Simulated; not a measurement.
# Ni2Al4O8, a composed functional: a self-consistent calculation at fixed positions

Program: an electronic-structure code (development build), plane waves with its own PAW datasets. The cell is a known structure type with other elements put in, at an estimated volume. It was generated, and needn't be a real material.

## Input

Lengths are in Å, energies in eV and positions fractional. Keys for the starting density, mixing and convergence are left out.

```yaml
crystal:
  lattice:
    - [0.0, 3.95394372, 3.95394372]
    - [3.95394372, 0.0, 3.95394372]
    - [3.95394372, 3.95394372, 0.0]
  atoms:
    - { symbol: Ni, position: [0.125, 0.125, 0.125] }
    - { symbol: Ni, position: [0.875, 0.875, 0.875] }
    - { symbol: Al, position: [0.5, 0.5, 0.5] }
    - { symbol: Al, position: [0.0, 0.5, 0.5] }
    - { symbol: Al, position: [0.5, 0.5, 0.0] }
    - { symbol: Al, position: [0.5, 0.0, 0.5] }
    - { symbol: O, position: [0.2646, 0.2646, 0.2646] }
    - { symbol: O, position: [0.2938, 0.7354, 0.7354] }
    - { symbol: O, position: [0.2646, 0.2646, 0.7062] }
    - { symbol: O, position: [0.7354, 0.2938, 0.7354] }
    - { symbol: O, position: [0.7062, 0.2646, 0.2646] }
    - { symbol: O, position: [0.7354, 0.7354, 0.7354] }
    - { symbol: O, position: [0.2646, 0.7062, 0.2646] }
    - { symbol: O, position: [0.7354, 0.7354, 0.2938] }
kpoints:
  mp_grid: { grid: [4, 4, 4], shift: [0.0, 0.0, 0.0] }
magnetization:
  spin_polarized: false
scf:
  occupations: { method: methfessel_paxton, width: 0.2828 }
  lower_state_search: "off"
hamiltonian:
  pseudopotentials: { kind: paw }
  xc:
    exchange: { pbe: { weight: 1.0, kappa: 0.686, mu: 0.1214 } }
    correlation: pbesol
basis:
  ecutwfc: 420
```

## Result

- Free energy: -18196.9680 eV per cell, -1299.7834 eV per atom (its zero depends on the PAW datasets)
- Energy extrapolated to zero smearing: -18196.9469 eV per cell
- Valence electrons: 96
- k-points at the start of the run: 8
- Spin: not polarised

Electrons near each atom are the smooth valence density's integral over a sphere (radii in Å: Ni 1.38, Al 1.40, O 0.95). The spheres may overlap, only waves up to 11 Å⁻¹ are summed, and the values aren't ionic charges.

| Atom | Electrons |
|---|---|
| Ni 1 | 18.10 |
| Ni 2 | 18.10 |
| Al 3 | 4.44 |
| Al 4 | 4.44 |
| Al 5 | 4.44 |
| Al 6 | 4.44 |
| O 7 | 5.88 |
| O 8 | 5.88 |
| O 9 | 5.88 |
| O 10 | 5.88 |
| O 11 | 5.88 |
| O 12 | 5.88 |
| O 13 | 5.88 |
| O 14 | 5.88 |

Long-wave Fourier components of the smooth valence density, as its integral over the cell times exp(-iG·r), in electrons:

| h k l | d, Å | Re | Im |
|---|---|---|---|
| 0 0 1 | 4.566 | 13.4 | 0.00 |
| 0 1 0 | 4.566 | 13.4 | 0.00 |
| 1 0 0 | 4.566 | 13.4 | 0.00 |
| 1 1 1 | 4.566 | -13.4 | 0.00 |
| 0 1 -1 | 2.796 | 27.3 | 0.00 |
| 1 0 -1 | 2.796 | 27.3 | 0.00 |
| 1 1 2 | 2.796 | -27.3 | 0.00 |
| 1 2 1 | 2.796 | -27.3 | 0.00 |
| 1 -1 0 | 2.796 | 27.3 | 0.00 |
| 2 1 1 | 2.796 | -27.3 | 0.00 |
| 0 1 2 | 2.384 | -15.6 | 0.00 |
| 0 2 1 | 2.384 | -15.6 | 0.00 |
| 1 0 2 | 2.384 | -15.6 | 0.00 |
| 1 1 -1 | 2.384 | 15.6 | 0.00 |

This state isn't known to be the ground state.
